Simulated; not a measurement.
# Na2Cs2Se6Zn2, r2SCAN with spin-orbit coupling: a self-consistent calculation at fixed positions

Program: an electronic-structure code (development build), plane waves with its own PAW datasets. The cell is a known structure type with other elements put in, at an estimated volume. It was generated, and needn't be a real material.

## Input

Lengths are in Å, energies in eV and positions fractional. Keys for the starting density, mixing and convergence are left out.

```yaml
crystal:
  lattice:
    - [4.061076, 0.0, 0.0]
    - [2.030538, -7.779753, 0.0]
    - [0.0, 0.0, -10.722029]
  atoms:
    - { symbol: Na, position: [0.0, 0.0, 0.0] }
    - { symbol: Na, position: [0.0, 0.0, 0.5] }
    - { symbol: Cs, position: [0.74104, 0.51792, 0.75] }
    - { symbol: Cs, position: [0.25896, 0.48208, 0.25] }
    - { symbol: Se, position: [0.38157, 0.23686, 0.94264] }
    - { symbol: Se, position: [0.61843, 0.76314, 0.44264] }
    - { symbol: Se, position: [0.61843, 0.76314, 0.05736] }
    - { symbol: Se, position: [0.38157, 0.23686, 0.55736] }
    - { symbol: Se, position: [0.05452, 0.89096, 0.75] }
    - { symbol: Se, position: [0.94548, 0.10904, 0.25] }
    - { symbol: Zn, position: [0.45965, 0.0807, 0.75] }
    - { symbol: Zn, position: [0.54035, 0.9193, 0.25] }
kpoints:
  mp_grid: { grid: [5, 3, 2], shift: [0.5, 0.0, 0.0] }
magnetization:
  noncollinear: true
  spin_orbit: true
scf:
  occupations: { method: fermi_dirac }
hamiltonian:
  pseudopotentials: { kind: paw_fr }
  xc: r2scan
basis:
  ecutwfc: 500
```

## Result

- Free energy: -53827.9027 eV per cell, -4485.6586 eV per atom (its zero depends on the PAW datasets)
- Energy extrapolated to zero smearing: -53827.6786 eV per cell
- Valence electrons: 156
- k-points at the start of the run: 16
- Spin: spinor wavefunctions, with every site's spin moment under 0.01 μB

Electrons near each atom are the smooth valence density's integral over a sphere (radii in Å: Na 1.40, Cs 1.40, Se 1.40, Zn 1.40). The spheres may overlap, only waves up to 11 Å⁻¹ are summed, and the values aren't ionic charges.

| Atom | Electrons |
|---|---|
| Na 1 | 8.40 |
| Na 2 | 8.40 |
| Cs 3 | 6.71 |
| Cs 4 | 6.71 |
| Se 5 | 14.92 |
| Se 6 | 14.92 |
| Se 7 | 14.92 |
| Se 8 | 14.92 |
| Se 9 | 14.98 |
| Se 10 | 14.98 |
| Zn 11 | 11.37 |
| Zn 12 | 11.37 |

Long-wave Fourier components of the smooth valence density, as its integral over the cell times exp(-iG·r), in electrons:

| h k l | d, Å | Re | Im |
|---|---|---|---|
| 0 1 0 | 7.780 | 50.0 | 0.00 |
| 0 1 1 | 6.297 | 11.1 | 0.00 |
| 0 1 -1 | 6.297 | -11.1 | 0.00 |
| 0 0 2 | 5.361 | -3.01 | 0.00 |
| 0 1 2 | 4.414 | -9.11 | 0.00 |
| 0 1 -2 | 4.414 | -9.11 | 0.00 |
| 1 0 0 | 3.929 | -17.6 | 0.00 |
| 1 1 0 | 3.929 | -17.6 | 0.00 |
| 0 2 0 | 3.890 | -11.2 | 0.00 |
| 1 0 1 | 3.689 | 16.2 | 0.00 |
| 1 0 -1 | 3.689 | -16.2 | 0.00 |
| 1 1 1 | 3.689 | -16.2 | 0.00 |
| 1 1 -1 | 3.689 | 16.2 | 0.00 |
| 0 2 1 | 3.657 | -3.62 | 0.00 |

A later search on this cell and these settings reached a state 7.2 meV per atom lower, so the state above isn't the ground state.
